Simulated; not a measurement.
# Rb4S6, PBE: a self-consistent calculation at fixed positions

Program: an electronic-structure code (development build), plane waves with its own PAW datasets. The cell is a known structure type with other elements put in, then strained and with its atoms displaced. It was generated, and needn't be a real material.

## Input

Lengths are in Å, energies in eV and positions fractional. Keys for the starting density, mixing and convergence are left out.

```yaml
crystal:
  lattice:
    - [3.617813, 5.251537, 0.032166]
    - [3.73657, -5.334987, -0.037563]
    - [0.005577, -0.050631, -7.530877]
  atoms:
    - { symbol: Rb, position: [0.584843, 0.43386, 0.335602] }
    - { symbol: Rb, position: [0.39823, 0.575126, 0.830059] }
    - { symbol: Rb, position: [0.042924, 0.839357, 0.052485] }
    - { symbol: Rb, position: [0.910708, 0.067719, 0.54377] }
    - { symbol: S, position: [0.756687, 0.207177, 0.984722] }
    - { symbol: S, position: [0.225105, 0.782302, 0.505169] }
    - { symbol: S, position: [0.091783, 0.43157, 0.167822] }
    - { symbol: S, position: [0.948922, 0.622035, 0.640016] }
    - { symbol: S, position: [0.588597, 0.919437, 0.156127] }
    - { symbol: S, position: [0.366594, 0.047802, 0.662121] }
kpoints:
  mp_grid: { grid: [3, 3, 3], shift: [0.5, 0.5, 0.0] }
magnetization:
  spin_polarized: false
scf:
  occupations: { method: fermi_dirac }
  lower_state_search: "off"
hamiltonian:
  pseudopotentials: { kind: paw }
  xc: pbe
basis:
  ecutwfc: 420
```

## Result

- Free energy: -18488.2768 eV per cell, -1848.8277 eV per atom (its zero depends on the PAW datasets)
- Energy extrapolated to zero smearing: -18488.2674 eV per cell
- Valence electrons: 72
- k-points at the start of the run: 14
- Spin: not polarised

Electrons near each atom are the smooth valence density's integral over a sphere (radii in Å: Rb 1.40, S 1.32). The spheres may overlap, only waves up to 11 Å⁻¹ are summed, and the values aren't ionic charges.

| Atom | Electrons |
|---|---|
| Rb 1 | 7.47 |
| Rb 2 | 7.48 |
| Rb 3 | 7.50 |
| Rb 4 | 7.49 |
| S 5 | 5.11 |
| S 6 | 5.68 |
| S 7 | 5.15 |
| S 8 | 5.54 |
| S 9 | 5.25 |
| S 10 | 5.45 |

Long-wave Fourier components of the smooth valence density, as its integral over the cell times exp(-iG·r), in electrons:

| h k l | d, Å | Re | Im |
|---|---|---|---|
| 0 0 1 | 7.530 | -0.91 | -0.07 |
| 0 1 0 | 6.104 | 0.74 | 5.82 |
| 1 0 0 | 5.976 | 3.48 | -0.93 |
| 1 -1 0 | 5.292 | -5.20 | -0.79 |
| 0 1 1 | 4.762 | -4.95 | 3.20 |
| 0 1 -1 | 4.722 | 1.21 | -1.03 |
| 1 0 -1 | 4.696 | -6.68 | 0.64 |
| 1 0 1 | 4.666 | 4.89 | 1.32 |
| 1 -1 -1 | 4.357 | -2.08 | 5.78 |
| 1 -1 1 | 4.303 | -2.24 | 5.34 |
| 0 0 2 | 3.765 | 4.76 | -9.71 |
| 1 1 0 | 3.676 | 12.7 | 5.50 |
| 1 1 1 | 3.305 | -0.96 | 5.60 |
| 1 1 -1 | 3.302 | -1.88 | 2.72 |

This state isn't known to be the ground state.
